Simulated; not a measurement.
# SnLiPd2, r2SCAN +U: a self-consistent calculation at fixed positions

Program: an electronic-structure code (development build), plane waves with its own PAW datasets. The cell matches entry 1538716 of the Crystallography Open Database, at 0.995 times its volume per atom.

## Input

Lengths are in Å, energies in eV and positions fractional. Keys for the starting density, mixing and convergence are left out.

```yaml
crystal:
  lattice:
    - [0.0, 3.12628, 3.12628]
    - [3.12628, 0.0, 3.12628]
    - [3.12628, 3.12628, 0.0]
  atoms:
    - { symbol: Sn, position: [0.0, 0.0, 0.0] }
    - { symbol: Li, position: [0.5, 0.5, 0.5] }
    - { symbol: Pd, position: [0.25, 0.25, 0.25] }
    - { symbol: Pd, position: [0.75, 0.75, 0.75] }
kpoints:
  mp_grid: { grid: [5, 5, 5], shift: [0.0, 0.0, 0.0] }
magnetization:
  spin_polarized: false
scf:
  occupations: { method: fermi_dirac }
  lower_state_search: "off"
hamiltonian:
  pseudopotentials: { kind: paw }
  xc: r2scan
  hubbard:
    projectors: all-electron-ortho-atomic
    sites: [{ species: Pd, l: d, u_eff: 2.98 }]
basis:
  ecutwfc: 500
```

## Result

- Free energy: -20216.5147 eV per cell, -5054.1287 eV per atom (its zero depends on the PAW datasets)
- Energy extrapolated to zero smearing: -20216.4901 eV per cell
- Valence electrons: 53
- k-points at the start of the run: 10
- Spin: not polarised

Electrons near each atom are the smooth valence density's integral over a sphere (radii in Å: Sn 1.40, Li 1.40, Pd 1.40). The spheres may overlap, only waves up to 11 Å⁻¹ are summed, and the values aren't ionic charges.

| Atom | Electrons |
|---|---|
| Sn 1 | 12.44 |
| Li 2 | 3.00 |
| Pd 3 | 17.45 |
| Pd 4 | 17.45 |

Eigenvalues of the Hubbard occupation matrices (for one spin):

- Pd 3 4d: 0.95 0.95 0.95 0.96 0.96
- Pd 4 4d: 0.95 0.95 0.95 0.96 0.96

Long-wave Fourier components of the smooth valence density, as its integral over the cell times exp(-iG·r), in electrons:

| h k l | d, Å | Re | Im |
|---|---|---|---|
| 0 0 1 | 3.610 | 7.29 | 0.00 |
| 0 1 0 | 3.610 | 7.29 | 0.00 |
| 1 0 0 | 3.610 | 7.29 | 0.00 |
| 1 1 1 | 3.610 | 7.29 | 0.00 |
| 0 1 1 | 3.126 | -13.9 | 0.00 |
| 1 0 1 | 3.126 | -13.9 | 0.00 |
| 1 1 0 | 3.126 | -13.9 | 0.00 |
| 0 1 -1 | 2.211 | 24.6 | 0.00 |
| 1 0 -1 | 2.211 | 24.6 | 0.00 |
| 1 1 2 | 2.211 | 24.6 | 0.00 |
| 1 2 1 | 2.211 | 24.6 | 0.00 |
| 1 -1 0 | 2.211 | 24.6 | 0.00 |
| 2 1 1 | 2.211 | 24.6 | 0.00 |
| 0 1 2 | 1.885 | 3.37 | 0.00 |

This state isn't known to be the ground state.
